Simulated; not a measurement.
# SiNdRh3B, PBE: a self-consistent calculation at fixed positions

Program: an electronic-structure code (development build), plane waves with its own PAW datasets. The cell is a crystal's, with a point defect. It was generated, and needn't be a real material.

## Input

Lengths are in Å, energies in eV and positions fractional. Keys for the starting density, mixing and convergence are left out.

```yaml
crystal:
  lattice:
    - [4.386312, 0.006303, 0.014508]
    - [0.006303, 4.412645, -0.02492]
    - [0.014508, -0.02492, 4.288597]
  atoms:
    - { symbol: Si, position: [0.498237, 0.504839, 0.492782] }
    - { symbol: Nd, position: [0.000474, 0.99318, 0.992764] }
    - { symbol: Rh, position: [0.005262, 0.498641, 0.505822] }
    - { symbol: Rh, position: [0.482248, 0.996383, 0.507118] }
    - { symbol: Rh, position: [0.499109, 0.505076, 0.996704] }
    - { symbol: B, position: [0.031842, 0.094171, 0.499226] }
kpoints:
  mp_grid: { grid: [4, 4, 4], shift: [0.0, 0.5, 0.0] }
magnetization:
  spin_polarized: false
scf:
  occupations: { method: fermi_dirac }
  lower_state_search: "off"
hamiltonian:
  pseudopotentials: { kind: paw }
  xc: pbe
basis:
  ecutwfc: 420
```

## Result

- Free energy: -27328.9315 eV per cell, -4554.8219 eV per atom (its zero depends on the PAW datasets)
- Energy extrapolated to zero smearing: -27328.6515 eV per cell
- Valence electrons: 72
- k-points at the start of the run: 32
- Spin: not polarised

Electrons near each atom are the smooth valence density's integral over a sphere (radii in Å: Si 1.40, Nd 1.40, Rh 1.40, B 1.15). The spheres may overlap, only waves up to 11 Å⁻¹ are summed, and the values aren't ionic charges.

| Atom | Electrons |
|---|---|
| Si 1 | 5.39 |
| Nd 2 | 11.92 |
| Rh 3 | 17.01 |
| Rh 4 | 16.80 |
| Rh 5 | 16.63 |
| B 6 | 3.81 |

Long-wave Fourier components of the smooth valence density, as its integral over the cell times exp(-iG·r), in electrons:

| h k l | d, Å | Re | Im |
|---|---|---|---|
| 0 1 0 | 4.412 | -4.52 | -0.12 |
| 1 0 0 | 4.386 | -4.13 | -2.53 |
| 0 0 1 | 4.288 | -8.27 | 1.69 |
| 1 1 0 | 3.115 | -1.79 | -2.47 |
| 1 -1 0 | 3.106 | -1.55 | 0.28 |
| 0 1 -1 | 3.093 | -4.27 | 1.07 |
| 1 0 1 | 3.077 | -4.53 | 1.88 |
| 0 1 1 | 3.058 | -4.34 | 1.51 |
| 1 0 -1 | 3.056 | -4.68 | 1.77 |
| 1 -1 1 | 2.531 | 30.7 | -0.29 |
| 1 1 -1 | 2.524 | 30.8 | 2.13 |
| 1 1 1 | 2.516 | 30.7 | 1.43 |
| 1 -1 -1 | 2.500 | 30.2 | 0.41 |
| 0 2 0 | 2.206 | 27.5 | -0.37 |

This state isn't known to be the ground state.
